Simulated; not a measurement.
# Pr2Sb2, revPBE: a self-consistent calculation at fixed positions

Program: an electronic-structure code (development build), plane waves with its own PAW datasets. The cell is strained, with displaced atoms. It was generated, and needn't be a real material.

## Input

Lengths are in Å, energies in eV and positions fractional. Keys for the starting density, mixing and convergence are left out.

```yaml
crystal:
  lattice:
    - [-3.091118, 0.090534, 3.172972]
    - [3.184008, -0.04548, 3.265862]
    - [-0.136015, 6.17507, 0.045054]
  atoms:
    - { symbol: Pr, position: [0.964553, 0.954776, 0.00199] }
    - { symbol: Pr, position: [0.438168, 0.51313, 0.491345] }
    - { symbol: Sb, position: [0.942609, 0.02602, 0.490905] }
    - { symbol: Sb, position: [0.465131, 0.512627, 0.985232] }
kpoints:
  mp_grid: { grid: [4, 4, 3], shift: [0.0, 0.0, 0.5] }
magnetization:
  spin_polarized: false
scf:
  occupations: { method: fermi_dirac }
  lower_state_search: "off"
hamiltonian:
  pseudopotentials: { kind: paw }
  xc: revpbe
basis:
  ecutwfc: 420
```

## Result

- Free energy: -26867.6685 eV per cell, -6716.9171 eV per atom (its zero depends on the PAW datasets)
- Energy extrapolated to zero smearing: -26867.1873 eV per cell
- Valence electrons: 56
- k-points at the start of the run: 26
- Spin: not polarised

Electrons near each atom are the smooth valence density's integral over a sphere (radii in Å: Pr 1.40, Sb 1.40). The spheres may overlap, only waves up to 11 Å⁻¹ are summed, and the values aren't ionic charges.

| Atom | Electrons |
|---|---|
| Pr 1 | 10.43 |
| Pr 2 | 10.41 |
| Sb 3 | 13.29 |
| Sb 4 | 13.31 |

Long-wave Fourier components of the smooth valence density, as its integral over the cell times exp(-iG·r), in electrons:

| h k l | d, Å | Re | Im |
|---|---|---|---|
| 0 0 1 | 6.170 | -0.02 | -0.23 |
| 0 1 0 | 4.559 | -0.44 | 2.19 |
| 1 0 0 | 4.425 | -0.05 | 0.23 |
| 0 1 -1 | 3.704 | -6.50 | 5.23 |
| 1 0 1 | 3.669 | -5.97 | -2.87 |
| 0 1 1 | 3.630 | -6.74 | 2.67 |
| 1 0 -1 | 3.527 | -6.58 | -0.45 |
| 1 1 0 | 3.218 | 29.8 | 7.96 |
| 1 -1 0 | 3.134 | 27.9 | 9.66 |
| 0 0 2 | 3.085 | 29.5 | 3.21 |
| 1 1 1 | 2.871 | -0.24 | 0.45 |
| 1 -1 1 | 2.845 | 1.43 | -4.36 |
| 1 1 -1 | 2.836 | -0.44 | 0.49 |
| 1 -1 -1 | 2.746 | 1.11 | -4.20 |

This state isn't known to be the ground state.
